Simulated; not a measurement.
# As2Sb2C8, LDA: a self-consistent calculation at fixed positions

Program: an electronic-structure code (development build), plane waves with its own PAW datasets. The cell is a known structure type with other elements put in, then strained and with its atoms displaced. It was generated, and needn't be a real material.

## Input

Lengths are in Å, energies in eV and positions fractional. Keys for the starting density, mixing and convergence are left out.

```yaml
crystal:
  lattice:
    - [4.753233, 0.017619, 0.055921]
    - [0.025451, 6.833616, -0.009222]
    - [-0.264029, -0.008261, 5.304959]
  atoms:
    - { symbol: As, position: [0.710356, 0.250767, 0.110179] }
    - { symbol: As, position: [0.280622, 0.750157, 0.890797] }
    - { symbol: Sb, position: [0.203267, 0.255513, 0.669927] }
    - { symbol: Sb, position: [0.793443, 0.750624, 0.330285] }
    - { symbol: C, position: [0.835173, 0.245672, 0.814562] }
    - { symbol: C, position: [0.168642, 0.752592, 0.180108] }
    - { symbol: C, position: [0.361876, 0.251951, 0.036047] }
    - { symbol: C, position: [0.636604, 0.752661, 0.965843] }
    - { symbol: C, position: [0.810426, 0.06653, 0.28112] }
    - { symbol: C, position: [0.191992, 0.5623, 0.709766] }
    - { symbol: C, position: [0.194339, 0.931634, 0.715431] }
    - { symbol: C, position: [0.802485, 0.437981, 0.289019] }
kpoints:
  mp_grid: { grid: [4, 3, 4], shift: [0.0, 0.5, 0.0] }
magnetization:
  spin_polarized: false
scf:
  occupations: { method: fermi_dirac }
  lower_state_search: "off"
hamiltonian:
  pseudopotentials: { kind: paw }
  xc: lda
basis:
  ecutwfc: 420
```

## Result

- Free energy: -24120.1906 eV per cell, -2010.0159 eV per atom (its zero depends on the PAW datasets)
- Energy extrapolated to zero smearing: -24120.0422 eV per cell
- Valence electrons: 92
- k-points at the start of the run: 26
- Spin: not polarised

Electrons near each atom are the smooth valence density's integral over a sphere (radii in Å: As 1.40, Sb 1.40, C 1.06). The spheres may overlap, only waves up to 11 Å⁻¹ are summed, and the values aren't ionic charges.

| Atom | Electrons |
|---|---|
| As 1 | 16.77 |
| As 2 | 16.84 |
| Sb 3 | 13.58 |
| Sb 4 | 13.54 |
| C 5 | 3.91 |
| C 6 | 3.98 |
| C 7 | 3.84 |
| C 8 | 3.79 |
| C 9 | 3.91 |
| C 10 | 3.88 |
| C 11 | 3.93 |
| C 12 | 3.86 |

Long-wave Fourier components of the smooth valence density, as its integral over the cell times exp(-iG·r), in electrons:

| h k l | d, Å | Re | Im |
|---|---|---|---|
| 0 1 0 | 6.833 | -0.37 | 0.05 |
| 0 0 1 | 5.308 | 14.3 | -0.07 |
| 1 0 0 | 4.750 | 4.72 | -0.16 |
| 0 1 -1 | 4.197 | -3.27 | 0.38 |
| 0 1 1 | 4.186 | 4.13 | -0.21 |
| 1 1 0 | 3.914 | 7.06 | 0.74 |
| 1 -1 0 | 3.887 | -6.98 | 0.00 |
| 1 0 -1 | 3.608 | -44.9 | -0.89 |
| 1 0 1 | 3.475 | 25.1 | 0.42 |
| 0 2 0 | 3.417 | -44.0 | 1.00 |
| 1 1 -1 | 3.201 | 12.9 | 0.51 |
| 1 -1 -1 | 3.181 | -11.8 | -0.24 |
| 1 1 1 | 3.102 | 29.6 | 0.28 |
| 1 -1 1 | 3.093 | -30.1 | -0.96 |

This state isn't known to be the ground state.
